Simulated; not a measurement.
# FeSnAg2S4, PBE with spin-orbit coupling: a self-consistent calculation at fixed positions

Program: an electronic-structure code (development build), plane waves with its own PAW datasets. The cell is strained, with displaced atoms. It was generated, and needn't be a real material.

## Input

Lengths are in Å, energies in eV and positions fractional. Keys for the starting density, mixing and convergence are left out.

```yaml
crystal:
  lattice:
    - [-0.076671, 5.630328, -0.083035]
    - [5.842111, -0.076671, -0.063158]
    - [2.943017, 2.856103, -5.624684]
  atoms:
    - { symbol: Fe, position: [0.008845, 0.989895, 0.00189], spin: 4, spin_axis: [0.42279, 0.4103, -0.80803] }
    - { symbol: Sn, position: [0.507164, 0.520524, 0.999156] }
    - { symbol: Ag, position: [0.265913, 0.757382, 0.47876] }
    - { symbol: Ag, position: [0.745456, 0.203592, 0.509363] }
    - { symbol: S, position: [0.378291, 0.370282, 0.73269] }
    - { symbol: S, position: [0.663913, 0.119834, 0.224811] }
    - { symbol: S, position: [0.845347, 0.905225, 0.737717] }
    - { symbol: S, position: [0.13406, 0.657129, 0.27154] }
kpoints:
  mp_grid: { grid: [4, 4, 3], shift: [0.0, 0.0, 0.5] }
magnetization:
  noncollinear: true
  spin_orbit: true
scf:
  occupations: { method: fermi_dirac, width: 0.0581 }
hamiltonian:
  pseudopotentials: { kind: paw_fr }
  xc: pbe
total_charge: -2
basis:
  ecutwfc: 420
```

## Result

- Free energy: -29283.7652 eV per cell, -3660.4706 eV per atom (its zero depends on the PAW datasets)
- Energy extrapolated to zero smearing: -29283.7393 eV per cell
- Valence electrons: 94
- k-points at the start of the run: 48
- Spin: spinor wavefunctions
- Total spin moment of the cell: about (2.6, 2.2, 0.1) μB

Electrons near each atom are the smooth valence density's integral over a sphere (radii in Å: Fe 1.40, Sn 1.40, Ag 1.40, S 1.32). The spheres may overlap, only waves up to 11 Å⁻¹ are summed, and the values aren't ionic charges. The spin moments are the program's own, under a smooth weight round each atom that overlaps its neighbours', so an atom can show some of a neighbour's spin and they needn't add up to the total.

| Atom | Electrons | Spin moment (x, y, z), μB |
|---|---|---|
| Fe 1 | 15.47 | 2.05, 1.78, 0.09 |
| Sn 2 | 12.44 | 0.01, 0.01, 0.00 |
| Ag 3 | 18.46 | 0.02, 0.02, 0.00 |
| Ag 4 | 18.51 | 0.02, 0.02, 0.00 |
| S 5 | 5.47 | 0.06, 0.05, 0.00 |
| S 6 | 5.57 | 0.06, 0.05, 0.00 |
| S 7 | 5.84 | 0.04, 0.03, 0.00 |
| S 8 | 5.68 | 0.05, 0.04, 0.00 |

Long-wave Fourier components of the smooth valence density, as its integral over the cell times exp(-iG·r), in electrons:

| h k l | d, Å | Re | Im |
|---|---|---|---|
| 0 0 1 | 5.549 | -8.05 | -1.33 |
| 0 1 1 | 5.216 | 2.95 | 0.68 |
| 0 1 0 | 5.121 | 9.78 | 2.89 |
| 1 0 1 | 5.080 | 1.01 | -0.81 |
| 1 0 0 | 4.960 | 0.75 | 0.85 |
| 1 -1 0 | 4.108 | -6.56 | 5.78 |
| 1 1 1 | 3.998 | -6.72 | -7.79 |
| 1 -1 1 | 3.311 | 45.7 | 8.13 |
| 1 1 2 | 3.301 | 47.1 | -9.16 |
| 1 -1 -1 | 3.292 | 46.9 | -17.6 |
| 1 1 0 | 3.189 | 47.0 | 12.5 |
| 0 1 2 | 3.157 | 0.33 | 0.34 |
| 1 0 2 | 3.134 | 7.77 | 0.00 |
| 0 1 -1 | 3.094 | -3.74 | 0.92 |

This state isn't known to be the ground state.
